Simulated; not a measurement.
# Y4As4, a composed functional: a self-consistent calculation at fixed positions

Program: an electronic-structure code (development build), plane waves with its own PAW datasets. The cell is a known structure type with other elements put in, at an estimated volume. It was generated, and needn't be a real material.

## Input

Lengths are in Å, energies in eV and positions fractional. Keys for the starting density, mixing and convergence are left out.

```yaml
crystal:
  lattice:
    - [3.990109, 0.0, 0.0]
    - [-1.995054, 3.455539, 0.0]
    - [0.0, 0.0, 13.345794]
  atoms:
    - { symbol: "Y", position: [0.33333, 0.66667, 0.125] }
    - { symbol: "Y", position: [0.66666, 0.33333, 0.625] }
    - { symbol: "Y", position: [0.33333, 0.66667, 0.375] }
    - { symbol: "Y", position: [0.66667, 0.33334, 0.875] }
    - { symbol: As, position: [0.0, 0.0, 0.0] }
    - { symbol: As, position: [0.0, 0.0, 0.5] }
    - { symbol: As, position: [0.66667, 0.33333, 0.25] }
    - { symbol: As, position: [0.33334, 0.66667, 0.75] }
kpoints:
  mp_grid: { grid: [3, 3, 1], shift: [0, 0, 0] }
magnetization:
  spin_polarized: false
scf:
  occupations: { method: fermi_dirac }
hamiltonian:
  pseudopotentials: { kind: paw }
  xc:
    exchange: pbe
    correlation: pbe
    exx: { coeff: 0.466, omega: 0.209 }
basis:
  ecutwfc: 420
```

## Result

The hybrid ran on the mesh above. Its free energy and density were then corrected to a 5×5×2 mesh, by adding the change that a PBE run showed between the two meshes.

- Free energy: -34860.2778 eV per cell, -4357.5347 eV per atom (its zero depends on the PAW datasets)
- Valence electrons: 104
- k-points at the start of the run: 3
- Spin: not polarised

Electrons near each atom are the smooth valence density's integral over a sphere (radii in Å: Y 1.40, As 1.40). The spheres may overlap, only waves up to 11 Å⁻¹ are summed, and the values aren't ionic charges.

| Atom | Electrons |
|---|---|
| Y 1 | 8.84 |
| Y 2 | 8.84 |
| Y 3 | 8.84 |
| Y 4 | 8.84 |
| As 5 | 14.41 |
| As 6 | 14.41 |
| As 7 | 14.42 |
| As 8 | 14.42 |

Long-wave Fourier components of the smooth valence density, as the integral over the cell of the density times exp(-iG·r), in electrons:

| h k l | d, Å | Re | Im |
|---|---|---|---|
| 0 1 0 | 3.455 | -0.94 | 0.00 |
| 1 0 0 | 3.455 | -0.94 | 0.00 |
| 1 -1 0 | 3.455 | -0.94 | 0.00 |
| 1 0 1 | 3.345 | 4.59 | 0.00 |
| 1 0 -1 | 3.345 | -4.59 | 0.00 |
| 0 1 1 | 3.345 | -4.59 | 0.00 |
| 0 1 -1 | 3.345 | 4.59 | 0.00 |
| 1 -1 1 | 3.345 | -4.59 | 0.00 |
| 1 -1 -1 | 3.345 | 4.59 | 0.00 |
| 0 0 4 | 3.336 | 20.4 | 0.00 |
| 1 0 2 | 3.068 | 30.9 | 0.00 |
| 1 0 -2 | 3.068 | 30.9 | 0.00 |
| 0 1 2 | 3.068 | 30.9 | 0.00 |
| 0 1 -2 | 3.068 | 30.9 | 0.00 |

This state isn't known to be the ground state.
